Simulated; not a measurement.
# PdSbYb, PBE: a self-consistent calculation at fixed positions

Program: an electronic-structure code (development build), plane waves with its own PAW datasets. The cell matches entry 1538721 of the Crystallography Open Database, at 1.018 times its volume per atom.

## Input

Lengths are in Å, energies in eV and positions fractional. Keys for the starting density, mixing and convergence are left out.

```yaml
crystal:
  lattice:
    - [0.0, 3.255257, 3.255257]
    - [3.255257, 0.0, 3.255257]
    - [3.255257, 3.255257, 0.0]
  atoms:
    - { symbol: Pd, position: [0.0, 0.0, 0.0] }
    - { symbol: Sb, position: [0.5, 0.5, 0.5] }
    - { symbol: Yb, position: [0.25, 0.25, 0.25] }
kpoints:
  mp_grid: { grid: [5, 5, 5], shift: [0.0, 0.0, 0.0] }
magnetization:
  spin_polarized: false
scf:
  occupations: { method: fermi_dirac }
  lower_state_search: "off"
hamiltonian:
  pseudopotentials: { kind: paw }
  xc: pbe
basis:
  ecutwfc: 420
```

## Result

- Free energy: -27252.8822 eV per cell, -9084.2941 eV per atom (its zero depends on the PAW datasets)
- Energy extrapolated to zero smearing: -27252.8057 eV per cell
- Valence electrons: 57
- k-points at the start of the run: 10
- Spin: not polarised

Electrons near each atom are the smooth valence density's integral over a sphere (radii in Å: Pd 1.40, Sb 1.40, Yb 1.40). The spheres may overlap, only waves up to 11 Å⁻¹ are summed, and the values aren't ionic charges.

| Atom | Electrons |
|---|---|
| Pd 1 | 17.26 |
| Sb 2 | 13.25 |
| Yb 3 | 22.33 |

Long-wave Fourier components of the smooth valence density, as its integral over the cell times exp(-iG·r), in electrons:

| h k l | d, Å | Re | Im |
|---|---|---|---|
| 0 1 0 | 3.759 | 3.06 | -18.4 |
| 1 0 0 | 3.759 | 3.06 | -18.4 |
| 1 1 1 | 3.759 | 3.06 | 18.4 |
| 0 0 1 | 3.759 | 3.06 | -18.4 |
| 0 1 1 | 3.255 | 4.65 | 0.00 |
| 1 0 1 | 3.255 | 4.65 | 0.00 |
| 1 1 0 | 3.255 | 4.65 | 0.00 |
| 1 1 2 | 2.302 | 29.4 | 0.00 |
| 1 2 1 | 2.302 | 29.4 | 0.00 |
| 1 -1 0 | 2.302 | 29.4 | 0.00 |
| 2 1 1 | 2.302 | 29.4 | 0.00 |
| 0 1 -1 | 2.302 | 29.4 | 0.00 |
| 1 0 -1 | 2.302 | 29.4 | 0.00 |
| 0 1 2 | 1.963 | 1.51 | 11.6 |

This state isn't known to be the ground state.
